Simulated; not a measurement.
# FeRu4S8, a composed functional: a self-consistent calculation at fixed positions

Program: an electronic-structure code (development build), plane waves with its own PAW datasets. The cell is a known structure type with other elements put in, at an estimated volume. It was generated, and needn't be a real material.

## Input

Lengths are in Å, energies in eV and positions fractional. Keys for the starting density, mixing and convergence are left out.

```yaml
crystal:
  lattice:
    - [0.0, 0.0, 3.585243]
    - [5.648676, -5.648676, 1.792622]
    - [5.648676, 5.648676, -1.792622]
  atoms:
    - { symbol: Fe, position: [0.5, 0.0, 0.0] }
    - { symbol: Ru, position: [0.16757, 0.18266, 0.5178] }
    - { symbol: Ru, position: [0.35023, 0.4822, 0.18266] }
    - { symbol: Ru, position: [0.83243, 0.81734, 0.4822] }
    - { symbol: Ru, position: [0.64977, 0.5178, 0.81734] }
    - { symbol: S, position: [0.19834, 0.95073, 0.34741] }
    - { symbol: S, position: [0.14907, 0.65259, 0.95073] }
    - { symbol: S, position: [0.80166, 0.04927, 0.65259] }
    - { symbol: S, position: [0.85093, 0.34741, 0.04927] }
    - { symbol: S, position: [0.15802, 0.38716, 0.7032] }
    - { symbol: S, position: [0.54518, 0.2968, 0.38716] }
    - { symbol: S, position: [0.84198, 0.61284, 0.2968] }
    - { symbol: S, position: [0.45482, 0.7032, 0.61284] }
kpoints:
  mp_grid: { grid: [5, 3, 3], shift: [0.0, 0.5, 0.5] }
magnetization:
  spin_polarized: false
scf:
  occupations: { method: fermi_dirac }
  lower_state_search: "off"
hamiltonian:
  pseudopotentials: { kind: paw }
  xc:
    exchange: { pbe: { weight: 1.0, kappa: 1.204, mu: 0.2006 } }
    correlation: lda
basis:
  ecutwfc: 420
```

## Result

- Free energy: -35510.3606 eV per cell, -2731.5662 eV per atom (its zero depends on the PAW datasets)
- Energy extrapolated to zero smearing: -35510.0179 eV per cell
- Valence electrons: 128
- k-points at the start of the run: 23
- Spin: not polarised

Electrons near each atom are the smooth valence density's integral over a sphere (radii in Å: Fe 1.40, Ru 1.40, S 1.32). The spheres may overlap, only waves up to 11 Å⁻¹ are summed, and the values aren't ionic charges.

| Atom | Electrons |
|---|---|
| Fe 1 | 14.73 |
| Ru 2 | 15.77 |
| Ru 3 | 15.77 |
| Ru 4 | 15.77 |
| Ru 5 | 15.77 |
| S 6 | 5.59 |
| S 7 | 5.59 |
| S 8 | 5.59 |
| S 9 | 5.59 |
| S 10 | 5.73 |
| S 11 | 5.73 |
| S 12 | 5.73 |
| S 13 | 5.73 |

Long-wave Fourier components of the smooth valence density, as its integral over the cell times exp(-iG·r), in electrons:

| h k l | d, Å | Re | Im |
|---|---|---|---|
| 0 0 1 | 7.988 | -9.29 | 0.00 |
| 0 1 0 | 7.988 | -9.29 | 0.00 |
| 0 1 1 | 5.649 | -14.3 | 0.00 |
| 0 1 -1 | 5.649 | -14.3 | 0.00 |
| 0 0 2 | 3.994 | 18.8 | 0.00 |
| 0 2 0 | 3.994 | 18.8 | 0.00 |
| 0 1 2 | 3.572 | 26.9 | 0.00 |
| 0 2 1 | 3.572 | 41.9 | 0.00 |
| 0 1 -2 | 3.572 | 41.9 | 0.00 |
| 0 2 -1 | 3.572 | 26.9 | 0.00 |
| 1 0 0 | 3.417 | -10.9 | 0.00 |
| 1 0 -1 | 3.417 | -10.9 | 0.00 |
| 1 1 0 | 3.417 | -10.9 | 0.00 |
| 1 1 -1 | 3.417 | -10.9 | 0.00 |

This state isn't known to be the ground state.
